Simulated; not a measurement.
# TlBi3, PBE: a self-consistent calculation at fixed positions

Program: an electronic-structure code (development build), plane waves with its own PAW datasets. The cell is a known structure type with other elements put in, then strained and with its atoms displaced. It was generated, and needn't be a real material.

## Input

Lengths are in Å, energies in eV and positions fractional. Keys for the starting density, mixing and convergence are left out.

```yaml
crystal:
  lattice:
    - [4.845091, -0.076499, -0.023387]
    - [-0.076499, 4.754807, 0.057451]
    - [-0.023387, 0.057451, 4.750782]
  atoms:
    - { symbol: Tl, position: [0.007861, 0.995647, 0.990903] }
    - { symbol: Bi, position: [0.99294, 0.501627, 0.505917] }
    - { symbol: Bi, position: [0.488993, 0.994, 0.479496] }
    - { symbol: Bi, position: [0.493255, 0.497774, 0.987747] }
kpoints:
  mp_grid: { grid: [4, 4, 4], shift: [0.0, 0.0, 0.5] }
magnetization:
  spin_polarized: false
scf:
  occupations: { method: fermi_dirac }
  lower_state_search: "off"
hamiltonian:
  pseudopotentials: { kind: paw }
  xc: pbe
basis:
  ecutwfc: 420
```

## Result

- Free energy: -48633.0250 eV per cell, -12158.2563 eV per atom (its zero depends on the PAW datasets)
- Energy extrapolated to zero smearing: -48632.9956 eV per cell
- Valence electrons: 58
- k-points at the start of the run: 32
- Spin: not polarised

Electrons near each atom are the smooth valence density's integral over a sphere (radii in Å: Tl 1.40, Bi 1.40). The spheres may overlap, only waves up to 11 Å⁻¹ are summed, and the values aren't ionic charges.

| Atom | Electrons |
|---|---|
| Tl 1 | 11.33 |
| Bi 2 | 12.83 |
| Bi 3 | 12.83 |
| Bi 4 | 12.81 |

Long-wave Fourier components of the smooth valence density, as its integral over the cell times exp(-iG·r), in electrons:

| h k l | d, Å | Re | Im |
|---|---|---|---|
| 1 0 0 | 4.843 | -1.41 | -1.25 |
| 0 1 0 | 4.752 | -1.42 | 0.65 |
| 0 0 1 | 4.750 | -1.39 | 0.40 |
| 1 -1 0 | 3.447 | -1.14 | -1.12 |
| 1 0 -1 | 3.407 | -1.12 | -1.78 |
| 0 1 1 | 3.400 | -0.97 | -2.05 |
| 1 0 1 | 3.376 | -1.21 | 0.69 |
| 1 1 0 | 3.339 | -1.06 | -0.91 |
| 0 1 -1 | 3.320 | -1.03 | 1.35 |
| 1 -1 -1 | 2.822 | 28.3 | -1.25 |
| 1 -1 1 | 2.759 | 27.6 | 1.90 |
| 1 1 1 | 2.745 | 27.3 | 2.80 |
| 1 1 -1 | 2.718 | 27.2 | -0.28 |
| 2 0 0 | 2.421 | 23.1 | 1.35 |

This state isn't known to be the ground state.
